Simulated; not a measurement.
# SbMnRu2, r2SCAN: a self-consistent calculation at fixed positions

Program: an electronic-structure code (development build), plane waves with its own PAW datasets. The cell is a known structure type with other elements put in, at an estimated volume. It was generated, and needn't be a real material.

## Input

Lengths are in Å, energies in eV and positions fractional. Keys for the starting density, mixing and convergence are left out.

```yaml
crystal:
  lattice:
    - [0.0, 3.248083, 3.248083]
    - [3.248083, 0.0, 3.248083]
    - [3.248083, 3.248083, 0.0]
  atoms:
    - { symbol: Sb, position: [0.0, 0.0, 0.0] }
    - { symbol: Mn, position: [0.5, 0.5, 0.5] }
    - { symbol: Ru, position: [0.25, 0.25, 0.25] }
    - { symbol: Ru, position: [0.75, 0.75, 0.75] }
kpoints:
  mp_grid: { grid: [5, 5, 5], shift: [0.0, 0.0, 0.0] }
magnetization:
  spin_polarized: false
scf:
  occupations: { method: gaussian, width: 0.0108 }
  lower_state_search: "off"
hamiltonian:
  pseudopotentials: { kind: paw }
  xc: r2scan
basis:
  ecutwfc: 500
```

## Result

- Free energy: -22181.8879 eV per cell, -5545.4720 eV per atom (its zero depends on the PAW datasets)
- Energy extrapolated to zero smearing: -22181.8879 eV per cell
- Valence electrons: 62
- k-points at the start of the run: 10
- Spin: not polarised

Electrons near each atom are the smooth valence density's integral over a sphere (radii in Å: Sb 1.40, Mn 1.40, Ru 1.40). The spheres may overlap, only waves up to 11 Å⁻¹ are summed, and the values aren't ionic charges.

| Atom | Electrons |
|---|---|
| Sb 1 | 13.14 |
| Mn 2 | 14.24 |
| Ru 3 | 14.99 |
| Ru 4 | 14.99 |

Long-wave Fourier components of the smooth valence density, as its integral over the cell times exp(-iG·r), in electrons:

| h k l | d, Å | Re | Im |
|---|---|---|---|
| 0 1 0 | 3.751 | -1.33 | 0.00 |
| 1 0 0 | 3.751 | -1.33 | 0.00 |
| 0 0 1 | 3.751 | -1.33 | 0.00 |
| 1 1 1 | 3.751 | -1.33 | 0.00 |
| 0 1 1 | 3.248 | -0.37 | 0.00 |
| 1 0 1 | 3.248 | -0.37 | 0.00 |
| 1 1 0 | 3.248 | -0.37 | 0.00 |
| 1 -1 0 | 2.297 | 29.6 | 0.00 |
| 0 1 -1 | 2.297 | 29.6 | 0.00 |
| 1 0 -1 | 2.297 | 29.6 | 0.00 |
| 1 1 2 | 2.297 | 29.6 | 0.00 |
| 1 2 1 | 2.297 | 29.6 | 0.00 |
| 2 1 1 | 2.297 | 29.6 | 0.00 |
| 0 2 1 | 1.959 | -1.65 | 0.00 |

This state isn't known to be the ground state.
